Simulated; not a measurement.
# Tl2O2Cl, HSE06: a self-consistent calculation at fixed positions

Program: an electronic-structure code (development build), plane waves with its own PAW datasets. The cell is a known structure type with other elements put in, at an estimated volume. It was generated, and needn't be a real material.

## Input

Lengths are in Å, energies in eV and positions fractional. Keys for the starting density, mixing and convergence are left out.

```yaml
crystal:
  lattice:
    - [0.0, 3.885045, 0.0]
    - [3.885045, 0.0, 0.0]
    - [1.942522, 1.942522, -6.458515]
  atoms:
    - { symbol: Tl, position: [0.15, 0.15, 0.7] }
    - { symbol: Tl, position: [0.85, 0.85, 0.3] }
    - { symbol: O, position: [0.75, 0.25, 0.5] }
    - { symbol: O, position: [0.25, 0.75, 0.5] }
    - { symbol: Cl, position: [0.5, 0.5, 0.0] }
kpoints:
  mp_grid: { grid: [3, 3, 2], shift: [0, 0, 0] }
magnetization:
  spin_polarized: false
scf:
  occupations: { method: fermi_dirac, width: 0.0181 }
hamiltonian:
  pseudopotentials: { kind: paw }
  xc: hse06
basis:
  ecutwfc: 420
```

## Result

The hybrid ran on the mesh above. Its free energy and density were then corrected to a 5×5×3 mesh, by adding the change that a PBE run showed between the two meshes.

- Free energy: -25105.9061 eV per cell, -5021.1812 eV per atom (its zero depends on the PAW datasets)
- Valence electrons: 45
- k-points at the start of the run: 8
- Spin: not polarised

Electrons near each atom are the smooth valence density's integral over a sphere (radii in Å: Tl 1.40, O 0.95, Cl 1.28). The spheres may overlap, only waves up to 11 Å⁻¹ are summed, and the values aren't ionic charges.

| Atom | Electrons |
|---|---|
| Tl 1 | 11.06 |
| Tl 2 | 11.06 |
| O 3 | 5.56 |
| O 4 | 5.56 |
| Cl 5 | 6.14 |

Long-wave Fourier components of the smooth valence density, as its integral over the cell times exp(-iG·r), in electrons:

| h k l | d, Å | Re | Im |
|---|---|---|---|
| 0 0 1 | 6.458 | -12.1 | 0.00 |
| 0 1 0 | 3.720 | 5.24 | 0.00 |
| 0 1 1 | 3.720 | 5.24 | 0.00 |
| 1 0 0 | 3.720 | 5.24 | 0.00 |
| 1 0 1 | 3.720 | 5.24 | 0.00 |
| 0 0 2 | 3.229 | 1.36 | 0.00 |
| 0 1 2 | 2.884 | -15.9 | 0.00 |
| 1 0 2 | 2.884 | -15.9 | 0.00 |
| 0 1 -1 | 2.884 | -15.8 | 0.00 |
| 1 0 -1 | 2.884 | -15.8 | 0.00 |
| 1 1 1 | 2.747 | 7.14 | 0.00 |
| 1 -1 0 | 2.747 | 7.15 | 0.00 |
| 1 1 0 | 2.528 | 6.97 | 0.00 |
| 1 1 2 | 2.528 | 6.97 | 0.00 |

This state isn't known to be the ground state.
